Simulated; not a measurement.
# NaHBi2, PBE: a self-consistent calculation at fixed positions

Program: an electronic-structure code (development build), plane waves with its own PAW datasets. The cell is a known structure type with other elements put in, then strained and with its atoms displaced. It was generated, and needn't be a real material.

## Input

Lengths are in Å, energies in eV and positions fractional. Keys for the starting density, mixing and convergence are left out.

```yaml
crystal:
  lattice:
    - [1.504616, -4.080662, 0.021387]
    - [-0.023232, 2.321864, -3.688359]
    - [4.918705, 4.081164, 0.019014]
  atoms:
    - { symbol: Na, position: [0.012988, 0.002808, 0.995327] }
    - { symbol: H, position: [0.485104, 0.483624, 0.503522] }
    - { symbol: Bi, position: [0.414073, 0.583718, 0.230181] }
    - { symbol: Bi, position: [0.592204, 0.408774, 0.773352] }
kpoints:
  mp_grid: { grid: [5, 5, 3], shift: [0.0, 0.5, 0.5] }
magnetization:
  spin_polarized: false
scf:
  occupations: { method: fermi_dirac }
  lower_state_search: "off"
hamiltonian:
  pseudopotentials: { kind: paw }
  xc: pbe
basis:
  ecutwfc: 420
```

## Result

- Free energy: -26291.5984 eV per cell, -6572.8996 eV per atom (its zero depends on the PAW datasets)
- Energy extrapolated to zero smearing: -26291.5737 eV per cell
- Valence electrons: 40
- k-points at the start of the run: 38
- Spin: not polarised

Electrons near each atom are the smooth valence density's integral over a sphere (radii in Å: Na 1.40, H 0.66, Bi 1.40). The spheres may overlap, only waves up to 11 Å⁻¹ are summed, and the values aren't ionic charges.

| Atom | Electrons |
|---|---|
| Na 1 | 8.63 |
| H 2 | 0.90 |
| Bi 3 | 13.02 |
| Bi 4 | 13.05 |

Long-wave Fourier components of the smooth valence density, as its integral over the cell times exp(-iG·r), in electrons:

| h k l | d, Å | Re | Im |
|---|---|---|---|
| 0 0 1 | 5.901 | 10.6 | 0.22 |
| 1 -1 -1 | 3.686 | -9.36 | -0.17 |
| 0 1 0 | 3.681 | -9.79 | -0.59 |
| 1 0 0 | 3.675 | -9.71 | -0.34 |
| 1 -1 0 | 3.488 | 15.8 | -0.81 |
| 0 1 1 | 3.454 | 14.9 | 0.22 |
| 1 0 -1 | 3.447 | 15.0 | -0.75 |
| 0 0 2 | 2.951 | -7.80 | 0.70 |
| 0 1 -1 | 2.873 | -2.33 | -0.56 |
| 1 0 1 | 2.870 | -2.45 | 0.00 |
| 1 -1 -2 | 2.858 | -2.88 | -0.56 |
| 1 -1 1 | 2.598 | 18.2 | -0.88 |
| 0 1 2 | 2.571 | 18.2 | 0.23 |
| 1 0 -2 | 2.568 | 18.1 | -0.92 |

This state isn't known to be the ground state.
